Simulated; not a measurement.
# Na4Hg2In2, r2SCAN: a self-consistent calculation at fixed positions

Program: an electronic-structure code (development build), plane waves with its own PAW datasets. The cell is a known structure type with other elements put in, then strained and with its atoms displaced. It was generated, and needn't be a real material.

## Input

Lengths are in Å, energies in eV and positions fractional. Keys for the starting density, mixing and convergence are left out.

```yaml
crystal:
  lattice:
    - [5.086317, 0.063375, -0.060265]
    - [-2.488274, 4.16361, 0.093588]
    - [-0.122112, 0.148466, 9.859272]
  atoms:
    - { symbol: Na, position: [0.342827, 0.703213, 0.429345] }
    - { symbol: Na, position: [0.658051, 0.319169, 0.917643] }
    - { symbol: Na, position: [0.310672, 0.653122, 0.073479] }
    - { symbol: Na, position: [0.631437, 0.287581, 0.585222] }
    - { symbol: Hg, position: [0.993951, 0.999594, 0.247778] }
    - { symbol: Hg, position: [0.043151, 0.031808, 0.737227] }
    - { symbol: In, position: [0.319134, 0.646091, 0.743864] }
    - { symbol: In, position: [0.634488, 0.326233, 0.246157] }
kpoints:
  mp_grid: { grid: [4, 4, 2], shift: [0.5, 0.0, 0.5] }
magnetization:
  spin_polarized: false
scf:
  occupations: { method: fermi_dirac, width: 0.0279 }
  lower_state_search: "off"
hamiltonian:
  pseudopotentials: { kind: paw }
  xc: r2scan
basis:
  ecutwfc: 500
```

## Result

- Free energy: -44834.9795 eV per cell, -5604.3724 eV per atom (its zero depends on the PAW datasets)
- Energy extrapolated to zero smearing: -44834.9726 eV per cell
- Valence electrons: 102
- k-points at the start of the run: 16
- Spin: not polarised

Electrons near each atom are the smooth valence density's integral over a sphere (radii in Å: Na 1.40, Hg 1.40, In 1.40). The spheres may overlap, only waves up to 11 Å⁻¹ are summed, and the values aren't ionic charges.

| Atom | Electrons |
|---|---|
| Na 1 | 8.27 |
| Na 2 | 8.26 |
| Na 3 | 8.26 |
| Na 4 | 8.30 |
| Hg 5 | 18.63 |
| Hg 6 | 18.67 |
| In 7 | 11.57 |
| In 8 | 11.49 |

Long-wave Fourier components of the smooth valence density, as its integral over the cell times exp(-iG·r), in electrons:

| h k l | d, Å | Re | Im |
|---|---|---|---|
| 0 0 1 | 9.854 | -1.43 | 1.07 |
| 0 0 2 | 4.927 | -36.5 | -4.74 |
| 1 0 0 | 4.399 | 4.30 | -6.66 |
| 1 -1 0 | 4.298 | 6.37 | -1.57 |
| 0 1 0 | 4.193 | 9.24 | -4.69 |
| 1 0 -1 | 4.025 | -7.66 | 0.88 |
| 1 0 1 | 4.008 | 9.72 | 1.05 |
| 1 -1 -1 | 3.994 | 3.92 | 1.07 |
| 0 1 1 | 3.901 | -3.86 | -2.15 |
| 1 -1 1 | 3.888 | -4.02 | -1.45 |
| 0 1 -1 | 3.816 | -3.99 | 0.45 |
| 1 -1 -2 | 3.299 | -29.2 | 4.21 |
| 1 0 -2 | 3.290 | -23.4 | 4.15 |
| 0 0 3 | 3.285 | 3.01 | 0.72 |

This state isn't known to be the ground state.
